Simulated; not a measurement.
# Sm2Cs2Cd2Se6, r2SCAN: a self-consistent calculation at fixed positions

Program: an electronic-structure code (development build), plane waves with its own PAW datasets. The cell is strained, with displaced atoms. It was generated, and needn't be a real material.

## Input

Lengths are in Å, energies in eV and positions fractional. Keys for the starting density, mixing and convergence are left out.

```yaml
crystal:
  lattice:
    - [4.310445, 0.006168, 0.03348]
    - [2.143904, -7.969711, 0.049808]
    - [-0.087223, 0.046947, -11.312993]
  atoms:
    - { symbol: Sm, position: [0.024689, 0.017861, 0.983344] }
    - { symbol: Sm, position: [0.968604, 0.979214, 0.481617] }
    - { symbol: Cs, position: [0.793844, 0.502913, 0.768267] }
    - { symbol: Cs, position: [0.27795, 0.48657, 0.235978] }
    - { symbol: Cd, position: [0.486019, 0.068356, 0.75195] }
    - { symbol: Cd, position: [0.550031, 0.926412, 0.245464] }
    - { symbol: Se, position: [0.38877, 0.229089, 0.950357] }
    - { symbol: Se, position: [0.602789, 0.778805, 0.449165] }
    - { symbol: Se, position: [0.614494, 0.748827, 0.064324] }
    - { symbol: Se, position: [0.346468, 0.246609, 0.550274] }
    - { symbol: Se, position: [0.022695, 0.851875, 0.758625] }
    - { symbol: Se, position: [0.896868, 0.141625, 0.253209] }
kpoints:
  mp_grid: { grid: [4, 3, 2], shift: [0.0, 0.0, 0.0] }
magnetization:
  spin_polarized: false
scf:
  occupations: { method: fermi_dirac }
  lower_state_search: standard
hamiltonian:
  pseudopotentials: { kind: paw }
  xc: r2scan
basis:
  ecutwfc: 500
```

## Result

- Free energy: -77300.3780 eV per cell, -6441.6982 eV per atom (its zero depends on the PAW datasets)
- Energy extrapolated to zero smearing: -77300.1745 eV per cell
- Valence electrons: 186
- k-points at the start of the run: 14
- Spin: not polarised

Electrons near each atom are the smooth valence density's integral over a sphere (radii in Å: Sm 1.40, Cs 1.40, Cd 1.40, Se 1.40). The spheres may overlap, only waves up to 11 Å⁻¹ are summed, and the values aren't ionic charges.

| Atom | Electrons |
|---|---|
| Sm 1 | 13.65 |
| Sm 2 | 13.68 |
| Cs 3 | 6.69 |
| Cs 4 | 6.69 |
| Cd 5 | 18.79 |
| Cd 6 | 18.84 |
| Se 7 | 15.20 |
| Se 8 | 15.21 |
| Se 9 | 15.08 |
| Se 10 | 14.95 |
| Se 11 | 15.11 |
| Se 12 | 15.10 |

Long-wave Fourier components of the smooth valence density, as its integral over the cell times exp(-iG·r), in electrons:

| h k l | d, Å | Re | Im |
|---|---|---|---|
| 0 0 1 | 11.312 | 2.52 | -1.61 |
| 0 1 0 | 7.973 | 70.5 | 0.59 |
| 0 1 -1 | 6.542 | -12.9 | -1.82 |
| 0 1 1 | 6.491 | 9.99 | -2.76 |
| 0 0 2 | 5.656 | -6.13 | 5.57 |
| 0 1 -2 | 4.631 | -10.8 | -9.97 |
| 0 1 2 | 4.595 | -8.11 | 6.02 |
| 1 0 0 | 4.164 | -23.1 | 7.25 |
| 1 1 0 | 4.158 | -27.3 | 7.22 |
| 0 2 0 | 3.986 | -6.28 | 1.86 |
| 1 1 -1 | 3.924 | 23.3 | -0.51 |
| 1 0 -1 | 3.924 | -20.2 | -6.58 |
| 1 0 1 | 3.891 | 17.1 | 4.13 |
| 1 1 1 | 3.881 | -19.1 | -9.36 |

This state isn't known to be the ground state.
